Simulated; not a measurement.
# Na2Ge2Au2C, revPBE with spin-orbit coupling: a self-consistent calculation at fixed positions

Program: an electronic-structure code (development build), plane waves with its own PAW datasets. The cell is a crystal's, with a point defect. It was generated, and needn't be a real material.

## Input

Lengths are in Å, energies in eV and positions fractional. Keys for the starting density, mixing and convergence are left out.

```yaml
crystal:
  lattice:
    - [-2.264885, 3.706278, 3.848817]
    - [4.533783, 0.00632, -0.003718]
    - [2.27523, 3.717999, -3.854007]
  atoms:
    - { symbol: Na, position: [0.577814, 0.66091, 0.410868] }
    - { symbol: Na, position: [0.206298, 0.677129, 0.753681] }
    - { symbol: Ge, position: [0.658771, 0.340778, 0.984719] }
    - { symbol: Ge, position: [0.003135, 0.30923, 0.338037] }
    - { symbol: Au, position: [0.212216, 0.033999, 0.228738] }
    - { symbol: Au, position: [0.787575, 0.997014, 0.804001] }
    - { symbol: C, position: [0.848045, 0.110074, 0.091764] }
kpoints:
  mp_grid: { grid: [4, 5, 4], shift: [0.0, 0.0, 0.0] }
magnetization:
  noncollinear: true
  spin_orbit: true
scf:
  occupations: { method: fermi_dirac }
hamiltonian:
  pseudopotentials: { kind: paw_fr }
  xc: revpbe
basis:
  ecutwfc: 420
```

## Result

- Free energy: -38216.7301 eV per cell, -5459.5329 eV per atom (its zero depends on the PAW datasets)
- Energy extrapolated to zero smearing: -38216.6968 eV per cell
- Valence electrons: 88
- k-points at the start of the run: 42
- Spin: spinor wavefunctions, with every site's spin moment under 0.01 μB

Electrons near each atom are the smooth valence density's integral over a sphere (radii in Å: Na 1.40, Ge 1.40, Au 1.40, C 1.06). The spheres may overlap, only waves up to 11 Å⁻¹ are summed, and the values aren't ionic charges.

| Atom | Electrons |
|---|---|
| Na 1 | 8.38 |
| Na 2 | 8.31 |
| Ge 3 | 13.68 |
| Ge 4 | 13.35 |
| Au 5 | 17.97 |
| Au 6 | 18.22 |
| C 7 | 4.42 |

Long-wave Fourier components of the smooth valence density, as its integral over the cell times exp(-iG·r), in electrons:

| h k l | d, Å | Re | Im |
|---|---|---|---|
| 0 0 1 | 5.348 | 9.48 | -8.20 |
| 1 0 0 | 5.340 | 10.2 | 8.84 |
| 1 -1 -1 | 3.909 | 7.33 | -2.77 |
| 0 1 0 | 3.904 | 13.2 | -11.3 |
| 0 1 1 | 3.874 | -7.53 | -10.8 |
| 1 -1 0 | 3.865 | 0.28 | 9.11 |
| 1 0 -1 | 3.849 | 14.1 | 16.4 |
| 1 0 1 | 3.712 | -20.0 | 5.30 |
| 1 -1 -2 | 2.734 | 15.7 | -11.5 |
| 2 -1 -1 | 2.728 | 20.2 | -7.76 |
| 1 1 0 | 2.728 | 15.3 | -10.2 |
| 0 1 -1 | 2.726 | 18.4 | -9.10 |
| 0 1 2 | 2.696 | -17.5 | -10.3 |
| 1 1 1 | 2.692 | -21.3 | 21.5 |

This state isn't known to be the ground state.
